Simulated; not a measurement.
# Al4Se2O2, r2SCAN0: a self-consistent calculation at fixed positions

Program: an electronic-structure code (development build), plane waves with its own PAW datasets. The cell is a known structure type with other elements put in, at an estimated volume. It was generated, and needn't be a real material.

## Input

Lengths are in Å, energies in eV and positions fractional. Keys for the starting density, mixing and convergence are left out.

```yaml
crystal:
  lattice:
    - [4.137084, 0.0, 0.0]
    - [0.0, 4.137084, 0.0]
    - [0.0, 0.0, 8.172485]
  atoms:
    - { symbol: Al, position: [0.75, 0.75, 0.16449] }
    - { symbol: Al, position: [0.25, 0.25, 0.83551] }
    - { symbol: Al, position: [0.25, 0.75, 0.5] }
    - { symbol: Al, position: [0.75, 0.25, 0.5] }
    - { symbol: Se, position: [0.25, 0.25, 0.20113] }
    - { symbol: Se, position: [0.75, 0.75, 0.79887] }
    - { symbol: O, position: [0.75, 0.75, 0.411] }
    - { symbol: O, position: [0.25, 0.25, 0.589] }
kpoints:
  mp_grid: { grid: [3, 3, 1], shift: [0, 0, 0] }
magnetization:
  spin_polarized: false
scf:
  occupations: { method: gaussian, width: 0.2343 }
hamiltonian:
  pseudopotentials: { kind: paw }
  xc: r2scan0
basis:
  ecutwfc: 500
```

## Result

The hybrid ran on the mesh above. Its free energy and density were then corrected to a 4×4×3 mesh, by adding the change that an r2SCAN run showed between the two meshes.

- Free energy: -14252.0071 eV per cell, -1781.5009 eV per atom (its zero depends on the PAW datasets)
- Valence electrons: 56
- k-points at the start of the run: 3
- Spin: not polarised

Electrons near each atom are the smooth valence density's integral over a sphere (radii in Å: Al 1.40, Se 1.40, O 0.95). The spheres may overlap, only waves up to 11 Å⁻¹ are summed, and the values aren't ionic charges.

| Atom | Electrons |
|---|---|
| Al 1 | 1.86 |
| Al 2 | 1.86 |
| Al 3 | 1.90 |
| Al 4 | 1.90 |
| Se 5 | 14.94 |
| Se 6 | 14.94 |
| O 7 | 5.71 |
| O 8 | 5.71 |

Long-wave Fourier components of the smooth valence density, as its integral over the cell times exp(-iG·r), in electrons:

| h k l | d, Å | Re | Im |
|---|---|---|---|
| 0 0 1 | 8.172 | -2.80 | 0.00 |
| 0 0 2 | 4.086 | -15.4 | 0.00 |
| 0 1 1 | 3.691 | -16.6 | 0.00 |
| 0 1 -1 | 3.691 | 16.6 | 0.00 |
| 1 0 1 | 3.691 | -16.6 | 0.00 |
| 1 0 -1 | 3.691 | 16.6 | 0.00 |
| 1 1 0 | 2.925 | -30.3 | 0.00 |
| 1 -1 0 | 2.925 | 30.3 | 0.00 |
| 0 1 2 | 2.907 | -19.4 | 0.00 |
| 0 1 -2 | 2.907 | 19.4 | 0.00 |
| 1 0 2 | 2.907 | -19.4 | 0.00 |
| 1 0 -2 | 2.907 | 19.4 | 0.00 |
| 1 1 1 | 2.754 | 0.28 | 0.00 |
| 1 1 -1 | 2.754 | 0.28 | 0.00 |

This state isn't known to be the ground state.
